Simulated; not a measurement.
# Sn4Rh2, LDA: a self-consistent calculation at fixed positions

Program: an electronic-structure code (development build), plane waves with its own PAW datasets. The cell matches entry 1523795 of the Crystallography Open Database, at 0.995 times its volume per atom.

## Input

Lengths are in Å, energies in eV and positions fractional. Keys for the starting density, mixing and convergence are left out.

```yaml
crystal:
  lattice:
    - [-3.19993909, 3.19993909, 2.8235344]
    - [3.19993909, -3.19993909, 2.8235344]
    - [3.19993909, 3.19993909, -2.8235344]
  atoms:
    - { symbol: Sn, position: [0.6605, 0.1605, 0.821] }
    - { symbol: Sn, position: [0.1605, 0.3395, 0.5] }
    - { symbol: Sn, position: [0.3395, 0.8395, 0.179] }
    - { symbol: Sn, position: [0.8395, 0.6605, 0.5] }
    - { symbol: Rh, position: [0.25, 0.25, 0.0] }
    - { symbol: Rh, position: [0.75, 0.75, 0.0] }
kpoints:
  mp_grid: { grid: [4, 4, 4], shift: [0.5, 0.5, 0.5] }
magnetization:
  spin_polarized: false
scf:
  occupations: { method: cold, width: 0.0956 }
  lower_state_search: "off"
hamiltonian:
  pseudopotentials: { kind: paw }
  xc: lda
basis:
  ecutwfc: 420
```

## Result

- Free energy: -36078.1046 eV per cell, -6013.0174 eV per atom (its zero depends on the PAW datasets)
- Energy extrapolated to zero smearing: -36078.1035 eV per cell
- Valence electrons: 90
- k-points at the start of the run: 11
- Spin: not polarised

Electrons near each atom are the smooth valence density's integral over a sphere (radii in Å: Sn 1.40, Rh 1.40). The spheres may overlap, only waves up to 11 Å⁻¹ are summed, and the values aren't ionic charges.

| Atom | Electrons |
|---|---|
| Sn 1 | 12.34 |
| Sn 2 | 12.34 |
| Sn 3 | 12.34 |
| Sn 4 | 12.34 |
| Rh 5 | 16.40 |
| Rh 6 | 16.40 |

Long-wave Fourier components of the smooth valence density, as its integral over the cell times exp(-iG·r), in electrons:

| h k l | d, Å | Re | Im |
|---|---|---|---|
| 0 0 1 | 4.525 | 15.3 | 0.00 |
| 1 -1 0 | 4.525 | 15.3 | 0.00 |
| 1 -1 1 | 3.200 | 7.86 | 0.00 |
| 1 -1 -1 | 3.200 | 7.86 | 0.00 |
| 1 1 -1 | 2.824 | 10.5 | 0.00 |
| 0 1 1 | 2.553 | 21.3 | 0.00 |
| 0 1 -2 | 2.553 | -21.3 | 0.00 |
| 1 0 1 | 2.553 | -21.3 | 0.00 |
| 1 0 -2 | 2.553 | 21.3 | 0.00 |
| 1 -2 0 | 2.553 | -21.3 | 0.00 |
| 1 -2 1 | 2.553 | 21.3 | 0.00 |
| 2 -1 0 | 2.553 | 21.3 | 0.00 |
| 2 -1 -1 | 2.553 | -21.3 | 0.00 |
| 0 2 -1 | 2.396 | -24.5 | 0.00 |

This state isn't known to be the ground state.
